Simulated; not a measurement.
# Co4H4Tm2, r2SCAN: a self-consistent calculation at fixed positions

Program: an electronic-structure code (development build), plane waves with its own PAW datasets. The cell is a known structure type with other elements put in, at an estimated volume. It was generated, and needn't be a real material.

## Input

Lengths are in Å, energies in eV and positions fractional. Keys for the starting density, mixing and convergence are left out.

```yaml
crystal:
  lattice:
    - [3.7274537, 0.0, 0.0]
    - [-3.7274537, 6.45614142, 0.0]
    - [0.0, 0.0, 3.80547034]
  atoms:
    - { symbol: Co, position: [0.3333, 0.33335, 0.5], spin: 3.0 }
    - { symbol: Co, position: [0.3333, 0.83335, 0.5], spin: 3.0 }
    - { symbol: Co, position: [0.6666, 0.16665, 0.5], spin: 3.0 }
    - { symbol: Co, position: [0.6666, 0.66665, 0.5], spin: 3.0 }
    - { symbol: H, position: [0.6667, 0.16665, 0.0] }
    - { symbol: H, position: [0.6667, 0.66665, 0.0] }
    - { symbol: H, position: [0.3334, 0.33335, 0.0] }
    - { symbol: H, position: [0.3334, 0.83335, 0.0] }
    - { symbol: Tm, position: [0.0, 0.0, 0.0], spin: 2.0 }
    - { symbol: Tm, position: [0.0, 0.5, 0.0], spin: 2.0 }
kpoints:
  mp_grid: { grid: [6, 3, 5], shift: [0.0, 0.0, 0.0] }
magnetization:
  spin_polarized: true
scf:
  occupations: { method: fermi_dirac }
hamiltonian:
  pseudopotentials: { kind: paw }
  xc: r2scan
basis:
  ecutwfc: 500
```

## Result

- Free energy: -46435.5257 eV per cell, -4643.5526 eV per atom (its zero depends on the PAW datasets)
- Energy extrapolated to zero smearing: -46435.3939 eV per cell
- Valence electrons: 118
- k-points at the start of the run: 46 (the crystal's symmetry wasn't imposed)
- Spin: collinear
- Total spin moment of the cell: about 9.4 μB

Electrons near each atom are the smooth valence density's integral over a sphere (radii in Å: Co 1.39, H 0.66, Tm 1.40). The spheres may overlap, only waves up to 11 Å⁻¹ are summed, and the values aren't ionic charges. The spin moments are the program's own, from other spheres that don't overlap.

| Atom | Electrons | Spin moment, μB |
|---|---|---|
| Co 1 | 17.37 | 1.57 |
| Co 2 | 17.37 | 1.57 |
| Co 3 | 17.37 | 1.57 |
| Co 4 | 17.37 | 1.57 |
| H 5 | 0.73 | 0.02 |
| H 6 | 0.73 | 0.02 |
| H 7 | 0.73 | 0.02 |
| H 8 | 0.73 | 0.02 |
| Tm 9 | 21.10 | 1.72 |
| Tm 10 | 21.10 | 1.72 |

Long-wave Fourier components of the smooth valence density, as its integral over the cell times exp(-iG·r), in electrons:

| h k l | d, Å | Re | Im |
|---|---|---|---|
| 0 0 1 | 3.805 | -17.4 | 0.00 |
| 0 2 0 | 3.228 | 5.16 | 0.00 |
| 1 0 0 | 3.228 | 5.15 | -0.01 |
| 1 -2 0 | 3.228 | 5.15 | -0.01 |
| 0 2 1 | 2.462 | 48.7 | 0.00 |
| 0 2 -1 | 2.462 | 48.7 | 0.00 |
| 1 0 1 | 2.462 | 48.7 | 0.01 |
| 1 0 -1 | 2.462 | 48.7 | 0.01 |
| 1 -2 1 | 2.462 | 48.7 | 0.01 |
| 1 -2 -1 | 2.462 | 48.7 | 0.01 |
| 0 0 2 | 1.903 | 60.3 | 0.00 |
| 1 2 0 | 1.864 | 58.7 | 0.01 |
| 1 -4 0 | 1.864 | 58.7 | 0.01 |
| 2 -2 0 | 1.864 | 58.7 | 0.02 |

This state isn't known to be the ground state. An open f shell has many self-consistent states, and a run often ends in a higher one.
